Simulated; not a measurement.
# Si2Ru2Er, PBE: a self-consistent calculation at fixed positions

Program: an electronic-structure code (development build), plane waves with its own PAW datasets. The cell is strained, with displaced atoms. It was generated, and needn't be a real material.

## Input

Lengths are in Å, energies in eV and positions fractional. Keys for the starting density, mixing and convergence are left out.

```yaml
crystal:
  lattice:
    - [0.00335, 3.971368, -0.118257]
    - [4.078061, 0.00335, 0.088006]
    - [1.933452, 2.13148, -4.912998]
  atoms:
    - { symbol: Si, position: [0.434754, 0.299767, 0.265469], spin: 0.0 }
    - { symbol: Si, position: [0.532935, 0.643831, 0.76766], spin: 0.0 }
    - { symbol: Ru, position: [0.706199, 0.168264, 0.513271], spin: 2.0 }
    - { symbol: Ru, position: [0.21924, 0.727914, 0.529802], spin: 2.0 }
    - { symbol: Er, position: [0.021394, 0.062055, 0.970302], spin: 3.0 }
kpoints:
  mp_grid: { grid: [5, 5, 4], shift: [0.0, 0.0, 0.5] }
magnetization:
  spin_polarized: true
scf:
  occupations: { method: fermi_dirac }
hamiltonian:
  pseudopotentials: { kind: paw }
  xc: pbe
basis:
  ecutwfc: 420
```

## Result

- Free energy: -25117.0387 eV per cell, -5023.4077 eV per atom (its zero depends on the PAW datasets)
- Energy extrapolated to zero smearing: -25116.9520 eV per cell
- Valence electrons: 62
- k-points at the start of the run: 50
- Spin: collinear
- Total spin moment of the cell: about 2.7 μB

Electrons near each atom are the smooth valence density's integral over a sphere (radii in Å: Si 1.40, Ru 1.40, Er 1.40). The spheres may overlap, only waves up to 11 Å⁻¹ are summed, and the values aren't ionic charges. The spin moments are the program's own, from other spheres that don't overlap.

| Atom | Electrons | Spin moment, μB |
|---|---|---|
| Si 1 | 4.40 | 0.00 |
| Si 2 | 4.57 | 0.00 |
| Ru 3 | 15.87 | 0.02 |
| Ru 4 | 15.67 | 0.01 |
| Er 5 | 20.10 | 2.62 |

Long-wave Fourier components of the smooth valence density, as its integral over the cell times exp(-iG·r), in electrons:

| h k l | d, Å | Re | Im |
|---|---|---|---|
| 0 0 1 | 4.888 | -8.00 | 6.96 |
| 0 1 0 | 3.821 | 17.8 | -5.25 |
| 1 0 1 | 3.753 | 17.6 | 1.04 |
| 0 1 1 | 3.705 | 7.49 | -4.60 |
| 1 0 0 | 3.602 | 11.8 | -2.71 |
| 1 1 1 | 2.847 | -1.12 | -11.7 |
| 1 -1 0 | 2.837 | -3.40 | 5.10 |
| 0 1 -1 | 2.601 | 10.1 | -7.79 |
| 1 0 2 | 2.594 | 11.5 | 3.05 |
| 1 -1 1 | 2.535 | 26.4 | 2.00 |
| 0 1 2 | 2.493 | 17.8 | -0.02 |
| 1 1 2 | 2.473 | 26.4 | 2.36 |
| 1 0 -1 | 2.448 | 11.9 | -3.90 |
| 1 1 0 | 2.447 | 23.6 | 1.92 |

This state isn't known to be the ground state. An open f shell has many self-consistent states, and a run often ends in a higher one.
